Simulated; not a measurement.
# Rb3Au3Sb2, LDA with spin-orbit coupling: a self-consistent calculation at fixed positions

Program: an electronic-structure code (development build), plane waves with its own PAW datasets. The cell matches entry 1510512 of the Crystallography Open Database, at 1.015 times its volume per atom.

## Input

Lengths are in Å, energies in eV and positions fractional. Keys for the starting density, mixing and convergence are left out.

```yaml
crystal:
  lattice:
    - [3.23770333, 1.86928497, 7.26636506]
    - [-3.23770333, 1.86928497, 7.26636506]
    - [0.0, -3.73858, 7.26636506]
  atoms:
    - { symbol: Rb, position: [0.5, 0.5, 0.5] }
    - { symbol: Rb, position: [0.0813, 0.0813, 0.0813] }
    - { symbol: Rb, position: [0.9187, 0.9187, 0.9187] }
    - { symbol: Au, position: [0.5, 0.5, 0.0] }
    - { symbol: Au, position: [0.0, 0.5, 0.5] }
    - { symbol: Au, position: [0.5, 0.0, 0.5] }
    - { symbol: Sb, position: [0.2471, 0.2471, 0.2471] }
    - { symbol: Sb, position: [0.7529, 0.7529, 0.7529] }
kpoints:
  mp_grid: { grid: [4, 4, 4], shift: [0.0, 0.0, 0.0] }
magnetization:
  noncollinear: true
  spin_orbit: true
scf:
  occupations: { method: fermi_dirac, width: 0.0281 }
hamiltonian:
  pseudopotentials: { kind: paw_fr }
  xc: lda
basis:
  ecutwfc: 420
```

## Result

- Free energy: -60896.1302 eV per cell, -7612.0163 eV per atom (its zero depends on the PAW datasets)
- Energy extrapolated to zero smearing: -60896.1302 eV per cell
- Valence electrons: 114
- k-points at the start of the run: 13
- Spin: spinor wavefunctions, with every site's spin moment under 0.01 μB

Electrons near each atom are the smooth valence density's integral over a sphere (radii in Å: Rb 1.40, Au 1.40, Sb 1.40). The spheres may overlap, only waves up to 11 Å⁻¹ are summed, and the values aren't ionic charges.

| Atom | Electrons |
|---|---|
| Rb 1 | 7.42 |
| Rb 2 | 7.46 |
| Rb 3 | 7.46 |
| Au 4 | 17.84 |
| Au 5 | 17.84 |
| Au 6 | 17.84 |
| Sb 7 | 13.27 |
| Sb 8 | 13.27 |

Long-wave Fourier components of the smooth valence density, as its integral over the cell times exp(-iG·r), in electrons:

| h k l | d, Å | Re | Im |
|---|---|---|---|
| 1 1 1 | 7.266 | 43.9 | 0.00 |
| 0 0 1 | 5.431 | -10.8 | 0.00 |
| 1 0 0 | 5.431 | -10.8 | 0.00 |
| 0 1 0 | 5.431 | -10.8 | 0.00 |
| 0 1 1 | 4.987 | -26.9 | 0.00 |
| 1 1 0 | 4.987 | -26.9 | 0.00 |
| 1 0 1 | 4.987 | -26.9 | 0.00 |
| 1 1 2 | 3.908 | 7.72 | 0.00 |
| 1 2 1 | 3.908 | 7.72 | 0.00 |
| 2 1 1 | 3.908 | 7.72 | 0.00 |
| 2 2 2 | 3.633 | 15.0 | 0.00 |
| 1 2 2 | 3.442 | -24.0 | 0.00 |
| 2 2 1 | 3.442 | -24.0 | 0.00 |
| 2 1 2 | 3.442 | -24.0 | 0.00 |

This state isn't known to be the ground state.
